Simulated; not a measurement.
# U2Na2O8, r2SCAN +U: a self-consistent calculation at fixed positions

Program: an electronic-structure code (development build), plane waves with its own PAW datasets. The cell matches entry 9001846 of the Crystallography Open Database, at 1.000 times its volume per atom.

## Input

Lengths are in Å, energies in eV and positions fractional. Keys for the starting density, mixing and convergence are left out.

```yaml
crystal:
  lattice:
    - [0.0, 2.28284, 11.77334]
    - [-1.977, -1.14142, 11.77334]
    - [1.977, -1.14142, 11.77334]
  atoms:
    - { symbol: U, position: [0.0, 0.0, 0.0], spin: 5.97 }
    - { symbol: U, position: [0.5, 0.5, 0.5], spin: 5.97 }
    - { symbol: Na, position: [0.25, 0.25, 0.25] }
    - { symbol: Na, position: [0.75, 0.75, 0.75] }
    - { symbol: O, position: [0.05345, 0.05345, 0.05345] }
    - { symbol: O, position: [0.55345, 0.55345, 0.55345] }
    - { symbol: O, position: [0.44655, 0.44655, 0.44655] }
    - { symbol: O, position: [0.94655, 0.94655, 0.94655] }
    - { symbol: O, position: [0.1744, 0.1744, 0.1744] }
    - { symbol: O, position: [0.6744, 0.6744, 0.6744] }
    - { symbol: O, position: [0.3256, 0.3256, 0.3256] }
    - { symbol: O, position: [0.8256, 0.8256, 0.8256] }
kpoints:
  mp_grid: { grid: [5, 5, 5], shift: [0.0, 0.0, 0.0] }
magnetization:
  spin_polarized: true
scf:
  occupations: { method: fermi_dirac, width: 0.012 }
  lower_state_search: "off"
hamiltonian:
  pseudopotentials: { kind: paw }
  xc: r2scan
  hubbard: { projectors: atomic, sites: [{ species: U, l: f, u_eff: 6.56 }] }
basis:
  ecutwfc: 500
```

## Result

- Free energy: -35721.2996 eV per cell, -2976.7750 eV per atom (its zero depends on the PAW datasets)
- Valence electrons: 94
- Spin: collinear
- Total spin moment of the cell: about 1.2 μB

Electrons near each atom are the smooth valence density's integral over a sphere (radii in Å: U 1.40, Na 1.40, O 0.95). The spheres may overlap, only waves up to 11 Å⁻¹ are summed, and the values aren't ionic charges. The spin moments are the program's own, from other spheres that don't overlap.

| Atom | Electrons | Spin moment, μB |
|---|---|---|
| U 1 | 11.53 | -0.01 |
| U 2 | 11.53 | -0.01 |
| Na 3 | 8.26 | 0.00 |
| Na 4 | 8.26 | 0.00 |
| O 5 | 5.77 | 0.02 |
| O 6 | 5.77 | 0.02 |
| O 7 | 5.77 | 0.02 |
| O 8 | 5.77 | 0.02 |
| O 9 | 5.69 | 0.30 |
| O 10 | 5.69 | 0.30 |
| O 11 | 5.69 | 0.30 |
| O 12 | 5.69 | 0.30 |

Long-wave Fourier components of the smooth valence density, as the integral over the cell of the density times exp(-iG·r), in electrons:

| h k l | d, Å | Re | Im |
|---|---|---|---|
| 2 2 2 | 5.887 | 16.5 | 0.00 |
| 1 0 1 | 3.362 | 2.51 | 0.00 |
| 1 1 0 | 3.362 | 2.51 | 0.00 |
| 0 1 1 | 3.362 | 2.51 | 0.00 |
| 1 1 2 | 3.193 | 23.5 | 0.00 |
| 1 2 1 | 3.193 | 23.5 | 0.00 |
| 2 1 1 | 3.193 | 23.5 | 0.00 |
| 4 4 4 | 2.943 | 26.7 | 0.00 |
| 3 2 3 | 2.706 | -6.75 | 0.00 |
| 2 3 3 | 2.706 | -6.75 | 0.00 |
| 3 3 2 | 2.706 | -6.75 | 0.00 |
| 3 3 4 | 2.458 | -20.8 | 0.00 |
| 3 4 3 | 2.458 | -20.8 | 0.00 |
| 4 3 3 | 2.458 | -20.8 | 0.00 |

This state isn't known to be the ground state. An open f shell has many self-consistent states, and a run often ends in a higher one.
